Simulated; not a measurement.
# La3Mg3Tl3, BLYP: a self-consistent calculation at fixed positions

Program: an electronic-structure code (development build), plane waves with its own PAW datasets. The cell is strained, with displaced atoms. It was generated, and needn't be a real material.

## Input

Lengths are in Å, energies in eV and positions fractional. Keys for the starting density, mixing and convergence are left out.

```yaml
crystal:
  lattice:
    - [7.687907, -0.131007, 0.086163]
    - [-3.957409, 6.967079, -0.168184]
    - [0.052697, -0.088349, 4.771845]
  atoms:
    - { symbol: La, position: [0.422196, 0.001919, 0.047944] }
    - { symbol: La, position: [0.595852, 0.553572, 0.039615] }
    - { symbol: La, position: [0.978339, 0.423536, 0.003871] }
    - { symbol: Mg, position: [0.742398, 0.974852, 0.489946] }
    - { symbol: Mg, position: [0.292793, 0.260814, 0.551556] }
    - { symbol: Mg, position: [0.992564, 0.757988, 0.507132] }
    - { symbol: Tl, position: [0.012791, 0.018053, 0.967786] }
    - { symbol: Tl, position: [0.658333, 0.343355, 0.533236] }
    - { symbol: Tl, position: [0.310408, 0.664174, 0.520791] }
kpoints:
  mp_grid: { grid: [3, 3, 4], shift: [0.0, 0.5, 0.5] }
magnetization:
  spin_polarized: false
scf:
  occupations: { method: gaussian, width: 0.0417 }
  lower_state_search: "off"
hamiltonian:
  pseudopotentials: { kind: paw }
  xc: blyp
basis:
  ecutwfc: 420
```

## Result

- Free energy: -59005.1716 eV per cell, -6556.1302 eV per atom (its zero depends on the PAW datasets)
- Energy extrapolated to zero smearing: -59005.1715 eV per cell
- Valence electrons: 102
- k-points at the start of the run: 18
- Spin: not polarised

Electrons near each atom are the smooth valence density's integral over a sphere (radii in Å: La 1.40, Mg 1.40, Tl 1.40). The spheres may overlap, only waves up to 11 Å⁻¹ are summed, and the values aren't ionic charges.

| Atom | Electrons |
|---|---|
| La 1 | 8.21 |
| La 2 | 8.25 |
| La 3 | 8.22 |
| Mg 4 | 8.88 |
| Mg 5 | 9.04 |
| Mg 6 | 8.95 |
| Tl 7 | 11.46 |
| Tl 8 | 11.66 |
| Tl 9 | 11.48 |

Long-wave Fourier components of the smooth valence density, as its integral over the cell times exp(-iG·r), in electrons:

| h k l | d, Å | Re | Im |
|---|---|---|---|
| 0 1 0 | 6.895 | 0.66 | -0.81 |
| 1 -1 0 | 6.808 | 3.27 | -6.40 |
| 1 0 0 | 6.620 | 0.88 | 0.82 |
| 0 0 1 | 4.769 | -14.2 | 3.90 |
| 1 -2 0 | 4.003 | 15.0 | 10.7 |
| 0 1 -1 | 3.990 | 2.03 | -3.15 |
| 1 -1 1 | 3.975 | 4.55 | 3.63 |
| 1 1 0 | 3.889 | 10.9 | 7.29 |
| 1 0 1 | 3.871 | 9.86 | 3.11 |
| 1 0 -1 | 3.867 | 4.64 | -2.07 |
| 0 1 1 | 3.857 | 8.61 | -4.57 |
| 2 -1 0 | 3.842 | 9.48 | -0.66 |
| 1 -1 -1 | 3.840 | 2.58 | -2.44 |
| 0 2 0 | 3.448 | 4.64 | 3.57 |

This state isn't known to be the ground state.
